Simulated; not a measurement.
# SiF4Pt5Sr, a composed functional: a self-consistent calculation at fixed positions

Program: an electronic-structure code (development build), plane waves with its own PAW datasets. The cell is a stack of two films. It was generated, and needn't be a real material.

## Input

Lengths are in Å, energies in eV and positions fractional. Keys for the starting density, mixing and convergence are left out.

```yaml
crystal:
  lattice:
    - [5.343704, -0.003466, 0.033036]
    - [-2.261108, 4.617978, -0.127745]
    - [0.059121, -0.225826, 9.09498]
  atoms:
    - { symbol: Si, position: [0.445906, 0.703978, 0.047371] }
    - { symbol: F, position: [0.597192, 0.898467, 0.162249] }
    - { symbol: F, position: [0.416358, 0.408057, 0.076257] }
    - { symbol: F, position: [0.096955, 0.721488, 0.053626] }
    - { symbol: F, position: [0.067658, 0.413241, 0.318051] }
    - { symbol: Pt, position: [0.938408, 0.282029, 0.586863] }
    - { symbol: Pt, position: [0.937838, 0.7478, 0.589644] }
    - { symbol: Pt, position: [0.485114, 0.807368, 0.585545] }
    - { symbol: Pt, position: [0.79427, 0.961674, 0.860373] }
    - { symbol: Pt, position: [0.165252, 0.651055, 0.85921] }
    - { symbol: Sr, position: [0.416543, 0.269691, 0.8329] }
kpoints:
  mp_grid: { grid: [4, 4, 2], shift: [0.0, 0.0, 0.0] }
magnetization:
  spin_polarized: false
scf:
  occupations: { method: fermi_dirac, width: 0.0843 }
  lower_state_search: "off"
hamiltonian:
  pseudopotentials: { kind: paw }
  xc: { exchange: { slater: 0.47, rpw86: 0.53 }, correlation: pbe }
basis:
  ecutwfc: 420
```

## Result

- Free energy: -69271.8412 eV per cell, -6297.4401 eV per atom (its zero depends on the PAW datasets)
- Energy extrapolated to zero smearing: -69271.7248 eV per cell
- Valence electrons: 132
- k-points at the start of the run: 20
- Spin: not polarised

Electrons near each atom are the smooth valence density's integral over a sphere (radii in Å: Si 1.40, F 0.96, Pt 1.40, Sr 1.40). The spheres may overlap, only waves up to 11 Å⁻¹ are summed, and the values aren't ionic charges.

| Atom | Electrons |
|---|---|
| Si 1 | 8.42 |
| F 2 | 6.90 |
| F 3 | 6.87 |
| F 4 | 6.78 |
| F 5 | 6.51 |
| Pt 6 | 16.88 |
| Pt 7 | 16.95 |
| Pt 8 | 16.80 |
| Pt 9 | 16.90 |
| Pt 10 | 17.39 |
| Sr 11 | 8.23 |

Long-wave Fourier components of the smooth valence density, as its integral over the cell times exp(-iG·r), in electrons:

| h k l | d, Å | Re | Im |
|---|---|---|---|
| 0 0 1 | 9.086 | -0.99 | 41.9 |
| 1 0 0 | 4.798 | 16.0 | 1.13 |
| 0 1 0 | 4.612 | -0.64 | 27.1 |
| 0 0 2 | 4.543 | 13.3 | -14.8 |
| 1 -1 0 | 4.443 | -15.6 | 28.0 |
| 1 0 -1 | 4.261 | -7.37 | -22.2 |
| 1 0 1 | 4.224 | -17.6 | -1.94 |
| 0 1 -1 | 4.197 | 11.7 | -5.24 |
| 1 -1 1 | 4.053 | 4.02 | -7.81 |
| 0 1 1 | 4.033 | -11.2 | 10.4 |
| 1 -1 -1 | 3.933 | 8.94 | -2.33 |
| 0 1 -2 | 3.320 | -11.4 | 9.77 |
| 1 0 -2 | 3.316 | -5.47 | -5.45 |
| 1 0 2 | 3.282 | 11.1 | 5.92 |

This state isn't known to be the ground state.
